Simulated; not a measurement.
# Pb2Ti2O6, PBE +U: a self-consistent calculation at fixed positions

Program: an electronic-structure code (development build), plane waves with its own PAW datasets. The cell matches entry 2107521 of the Crystallography Open Database, at 1.032 times its volume per atom.

## Input

Lengths are in Å, energies in eV and positions fractional. Keys for the starting density, mixing and convergence are left out.

```yaml
crystal:
  lattice:
    - [3.94035273, 0.0, 4.19369865]
    - [0.0, 3.94035273, 0.0]
    - [3.94035273, 0.0, -4.19369865]
  atoms:
    - { symbol: Pb, position: [0.0, 0.0, 0.0] }
    - { symbol: Pb, position: [0.5, 0.0, 0.5] }
    - { symbol: Ti, position: [0.0191, 0.5, 0.4809] }
    - { symbol: Ti, position: [0.5191, 0.5, 0.9809] }
    - { symbol: O, position: [0.3065, 0.5, 0.1935] }
    - { symbol: O, position: [0.8065, 0.5, 0.6935] }
    - { symbol: O, position: [0.0575, 0.0, 0.4425] }
    - { symbol: O, position: [0.5575, 0.0, 0.9425] }
    - { symbol: O, position: [0.3075, 0.5, 0.6925] }
    - { symbol: O, position: [0.8075, 0.5, 0.1925] }
kpoints:
  mp_grid: { grid: [3, 5, 3], shift: [0.0, 0.5, 0.0] }
magnetization:
  spin_polarized: false
scf:
  occupations: { method: gaussian, width: 0.1573 }
hamiltonian:
  pseudopotentials: { kind: paw }
  xc: pbe
  hubbard:
    projectors: all-electron-ortho-atomic
    sites:
      - { species: Ti, l: d, u_eff: 6.57 }
      - { species: O, l: p, u_eff: 5.55 }
basis:
  ecutwfc: 420
```

## Result

- Free energy: -32200.6788 eV per cell, -3220.0679 eV per atom (its zero depends on the PAW datasets)
- Energy extrapolated to zero smearing: -32200.6788 eV per cell
- Valence electrons: 88
- k-points at the start of the run: 12
- Spin: not polarised

Electrons near each atom are the smooth valence density's integral over a sphere (radii in Å: Pb 1.40, Ti 1.40, O 0.95). The spheres may overlap, only waves up to 11 Å⁻¹ are summed, and the values aren't ionic charges.

| Atom | Electrons |
|---|---|
| Pb 1 | 11.76 |
| Pb 2 | 11.76 |
| Ti 3 | 11.60 |
| Ti 4 | 11.60 |
| O 5 | 5.79 |
| O 6 | 5.79 |
| O 7 | 5.81 |
| O 8 | 5.81 |
| O 9 | 5.81 |
| O 10 | 5.81 |

Eigenvalues of the Hubbard occupation matrices (for one spin):

- Ti 3 3d: 0.10 0.14 0.14 0.26 0.28
- Ti 4 3d: 0.10 0.14 0.14 0.26 0.28
- O 5 2p: 0.81 0.86 0.86
- O 6 2p: 0.81 0.86 0.86
- O 7 2p: 0.83 0.87 0.88
- O 8 2p: 0.83 0.87 0.88
- O 9 2p: 0.83 0.87 0.88
- O 10 2p: 0.83 0.87 0.88

Long-wave Fourier components of the smooth valence density, as its integral over the cell times exp(-iG·r), in electrons:

| h k l | d, Å | Re | Im |
|---|---|---|---|
| 1 0 -1 | 4.194 | -5.31 | 11.1 |
| 0 1 0 | 3.940 | -8.47 | 0.00 |
| 1 0 1 | 3.940 | -8.47 | 0.00 |
| 0 0 2 | 2.872 | 20.6 | -2.60 |
| 1 1 -1 | 2.872 | 20.6 | 2.60 |
| 1 -1 -1 | 2.872 | 20.6 | 2.60 |
| 2 0 0 | 2.872 | 20.6 | 2.60 |
| 1 1 1 | 2.786 | 18.1 | 0.00 |
| 1 -1 1 | 2.786 | 18.1 | 0.00 |
| 0 1 2 | 2.321 | 16.9 | 12.1 |
| 0 1 -2 | 2.321 | 16.9 | -12.1 |
| 2 1 0 | 2.321 | 16.9 | -12.1 |
| 2 -1 0 | 2.321 | 16.9 | -12.1 |
| 2 0 -2 | 2.097 | 20.8 | -24.3 |

This state isn't known to be the ground state.
